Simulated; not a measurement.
# Na2Au2O4, a composed functional: a self-consistent calculation at fixed positions

Program: an electronic-structure code (development build), plane waves with its own PAW datasets. The cell is strained, with displaced atoms. It was generated, and needn't be a real material.

## Input

Lengths are in Å, energies in eV and positions fractional. Keys for the starting density, mixing and convergence are left out.

```yaml
crystal:
  lattice:
    - [4.038658, -0.004155, 0.008363]
    - [2.025394, -5.762584, 0.035003]
    - [-0.012205, 0.030814, -5.762127]
  atoms:
    - { symbol: Na, position: [0.336044, 0.368723, 0.770234] }
    - { symbol: Na, position: [0.701257, 0.621427, 0.244652] }
    - { symbol: Au, position: [0.005715, 0.082175, 0.741766] }
    - { symbol: Au, position: [0.027704, 0.980138, 0.284449] }
    - { symbol: O, position: [0.091574, 0.752567, 0.983891] }
    - { symbol: O, position: [0.821998, 0.288038, 0.507179] }
    - { symbol: O, position: [0.937765, 0.234353, 0.974336] }
    - { symbol: O, position: [0.150384, 0.738731, 0.501905] }
kpoints:
  mp_grid: { grid: [3, 2, 2], shift: [0, 0, 0] }
magnetization:
  spin_polarized: false
scf:
  occupations: { method: fermi_dirac }
hamiltonian:
  pseudopotentials: { kind: paw }
  xc: { preset: r2scan0, exx: 0.373 }
basis:
  ecutwfc: 500
```

## Result

The hybrid ran on the mesh above. Its free energy and density were then corrected to a 5×3×3 mesh, by adding the change that an r2SCAN run showed between the two meshes.

- Free energy: -31554.3964 eV per cell, -3944.2996 eV per atom (its zero depends on the PAW datasets)
- Valence electrons: 80
- k-points at the start of the run: 8
- Spin: not polarised

Electrons near each atom are the smooth valence density's integral over a sphere (radii in Å: Na 1.40, Au 1.40, O 0.95). The spheres may overlap, only waves up to 11 Å⁻¹ are summed, and the values aren't ionic charges.

| Atom | Electrons |
|---|---|
| Na 1 | 8.40 |
| Na 2 | 8.24 |
| Au 3 | 19.16 |
| Au 4 | 18.02 |
| O 5 | 5.49 |
| O 6 | 5.71 |
| O 7 | 6.11 |
| O 8 | 5.65 |

Long-wave Fourier components of the smooth valence density, as its integral over the cell times exp(-iG·r), in electrons:

| h k l | d, Å | Re | Im |
|---|---|---|---|
| 0 0 1 | 5.762 | -3.18 | 2.07 |
| 0 1 0 | 5.760 | 17.9 | -5.98 |
| 0 1 -1 | 4.096 | -22.0 | 0.43 |
| 0 1 1 | 4.052 | 17.4 | -1.67 |
| 1 1 0 | 3.814 | 33.0 | -7.61 |
| 1 0 0 | 3.809 | 35.3 | -2.56 |
| 1 1 -1 | 3.191 | 0.52 | 0.49 |
| 1 0 -1 | 3.178 | -10.8 | -1.34 |
| 1 0 1 | 3.177 | 10.1 | -1.01 |
| 1 1 1 | 3.169 | -12.3 | 1.16 |
| 0 0 2 | 2.881 | -16.9 | 6.53 |
| 0 2 0 | 2.880 | -0.65 | -6.19 |
| 1 2 0 | 2.786 | 14.4 | -8.65 |
| 1 -1 0 | 2.780 | 20.6 | -0.80 |

This state isn't known to be the ground state.
